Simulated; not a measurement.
# Nb2B2O8, LDA: a self-consistent calculation at fixed positions

Program: an electronic-structure code (development build), plane waves with its own PAW datasets. The cell is a crystal's, with a point defect. It was generated, and needn't be a real material.

## Input

Lengths are in Å, energies in eV and positions fractional. Keys for the starting density, mixing and convergence are left out.

```yaml
crystal:
  lattice:
    - [-3.070346, 3.081565, 2.716807]
    - [3.072213, -3.07645, 2.713122]
    - [3.07272, 3.078824, -2.711003]
  atoms:
    - { symbol: Nb, position: [0.870392, 0.108096, 0.75903] }
    - { symbol: Nb, position: [0.11639, 0.85951, 0.242711] }
    - { symbol: B, position: [0.64713, 0.380304, 0.264481] }
    - { symbol: O, position: [0.369795, 0.614327, 0.752712] }
    - { symbol: O, position: [0.28095, 0.18509, 0.080675] }
    - { symbol: O, position: [0.202849, 0.63529, 0.929729] }
    - { symbol: B, position: [0.624516, 0.204975, 0.438742] }
    - { symbol: O, position: [0.184931, 0.256147, 0.561446] }
    - { symbol: O, position: [0.731473, 0.796173, 0.930336] }
    - { symbol: O, position: [0.811265, 0.734345, 0.447084] }
    - { symbol: O, position: [0.372686, 0.805371, 0.586973] }
    - { symbol: O, position: [0.797835, 0.383451, 0.065807] }
kpoints:
  mp_grid: { grid: [5, 5, 4], shift: [0.5, 0.0, 0.0] }
magnetization:
  spin_polarized: false
scf:
  occupations: { method: fermi_dirac, width: 0.0431 }
  lower_state_search: "off"
hamiltonian:
  pseudopotentials: { kind: paw }
  xc: lda
basis:
  ecutwfc: 420
```

## Result

- Free energy: -13613.3617 eV per cell, -1134.4468 eV per atom (its zero depends on the PAW datasets)
- Energy extrapolated to zero smearing: -13613.3461 eV per cell
- Valence electrons: 80
- k-points at the start of the run: 51
- Spin: not polarised

Electrons near each atom are the smooth valence density's integral over a sphere (radii in Å: Nb 1.40, B 1.15, O 0.95). The spheres may overlap, only waves up to 11 Å⁻¹ are summed, and the values aren't ionic charges.

| Atom | Electrons |
|---|---|
| Nb 1 | 12.22 |
| Nb 2 | 12.43 |
| B 3 | 5.09 |
| O 4 | 5.98 |
| O 5 | 5.86 |
| O 6 | 5.85 |
| B 7 | 3.43 |
| O 8 | 5.79 |
| O 9 | 5.87 |
| O 10 | 5.90 |
| O 11 | 5.81 |
| O 12 | 5.94 |

Long-wave Fourier components of the smooth valence density, as the integral over the cell of the density times exp(-iG·r), in electrons:

| h k l | d, Å | Re | Im |
|---|---|---|---|
| 0 0 1 | 4.352 | 3.35 | 4.72 |
| 1 -1 0 | 4.349 | 2.80 | 2.24 |
| 1 0 0 | 4.077 | 8.54 | -3.38 |
| 0 1 0 | 4.070 | 5.48 | 6.38 |
| 0 1 -1 | 4.070 | -4.95 | -1.15 |
| 1 0 -1 | 4.068 | 4.81 | 5.24 |
| 1 -1 1 | 3.080 | -28.2 | -2.05 |
| 1 -1 -1 | 3.072 | 22.4 | -1.04 |
| 1 1 -1 | 2.715 | 3.07 | -1.54 |
| 1 0 1 | 2.458 | 1.18 | -1.25 |
| 2 -1 0 | 2.457 | 2.97 | -0.16 |
| 0 1 1 | 2.455 | -3.59 | -2.25 |
| 0 1 -2 | 2.454 | 4.29 | 0.85 |
| 1 -2 1 | 2.454 | 6.68 | -0.34 |

This state isn't known to be the ground state.
